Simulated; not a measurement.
# NdPd3, PBE: a self-consistent calculation at fixed positions

Program: an electronic-structure code (development build), plane waves with its own PAW datasets. The cell is a known structure type with other elements put in, then strained and with its atoms displaced. It was generated, and needn't be a real material.

## Input

Lengths are in Å, energies in eV and positions fractional. Keys for the starting density, mixing and convergence are left out.

```yaml
crystal:
  lattice:
    - [-0.001441, 4.253796, -0.006387]
    - [4.24395, -0.001441, 0.00229]
    - [2.118928, 2.132665, -4.318815]
  atoms:
    - { symbol: Nd, position: [0.973274, 0.955937, 0.984613] }
    - { symbol: Pd, position: [0.744576, 0.177518, 0.490873] }
    - { symbol: Pd, position: [0.208233, 0.77573, 0.472946] }
    - { symbol: Pd, position: [0.498224, 0.624585, 0.921226] }
kpoints:
  mp_grid: { grid: [5, 5, 4], shift: [0.0, 0.0, 0.0] }
magnetization:
  spin_polarized: false
scf:
  occupations: { method: fermi_dirac, width: 0.0209 }
  lower_state_search: "off"
hamiltonian:
  pseudopotentials: { kind: paw }
  xc: pbe
basis:
  ecutwfc: 420
```

## Result

- Free energy: -28248.9710 eV per cell, -7062.2427 eV per atom (its zero depends on the PAW datasets)
- Energy extrapolated to zero smearing: -28248.9491 eV per cell
- Valence electrons: 68
- k-points at the start of the run: 51
- Spin: not polarised

Electrons near each atom are the smooth valence density's integral over a sphere (radii in Å: Nd 1.40, Pd 1.40). The spheres may overlap, only waves up to 11 Å⁻¹ are summed, and the values aren't ionic charges.

| Atom | Electrons |
|---|---|
| Nd 1 | 11.69 |
| Pd 2 | 17.39 |
| Pd 3 | 17.26 |
| Pd 4 | 17.46 |

Long-wave Fourier components of the smooth valence density, as its integral over the cell times exp(-iG·r), in electrons:

| h k l | d, Å | Re | Im |
|---|---|---|---|
| 0 0 1 | 4.317 | -6.76 | 4.47 |
| 1 0 1 | 3.820 | -8.27 | -5.59 |
| 1 0 0 | 3.811 | -2.24 | 1.69 |
| 0 1 0 | 3.810 | 6.67 | 13.2 |
| 0 1 1 | 3.807 | -11.8 | 5.24 |
| 1 -1 0 | 3.005 | -6.59 | 7.59 |
| 1 1 1 | 3.003 | -4.34 | -9.00 |
| 1 -1 1 | 2.470 | 24.6 | 11.2 |
| 1 1 2 | 2.467 | 30.0 | 14.6 |
| 1 1 0 | 2.464 | 29.5 | 0.88 |
| 1 -1 -1 | 2.463 | 31.9 | -0.12 |
| 1 0 2 | 2.387 | 3.17 | -4.71 |
| 0 1 -1 | 2.383 | -4.78 | 9.61 |
| 0 1 2 | 2.381 | -1.70 | 1.57 |

This state isn't known to be the ground state.
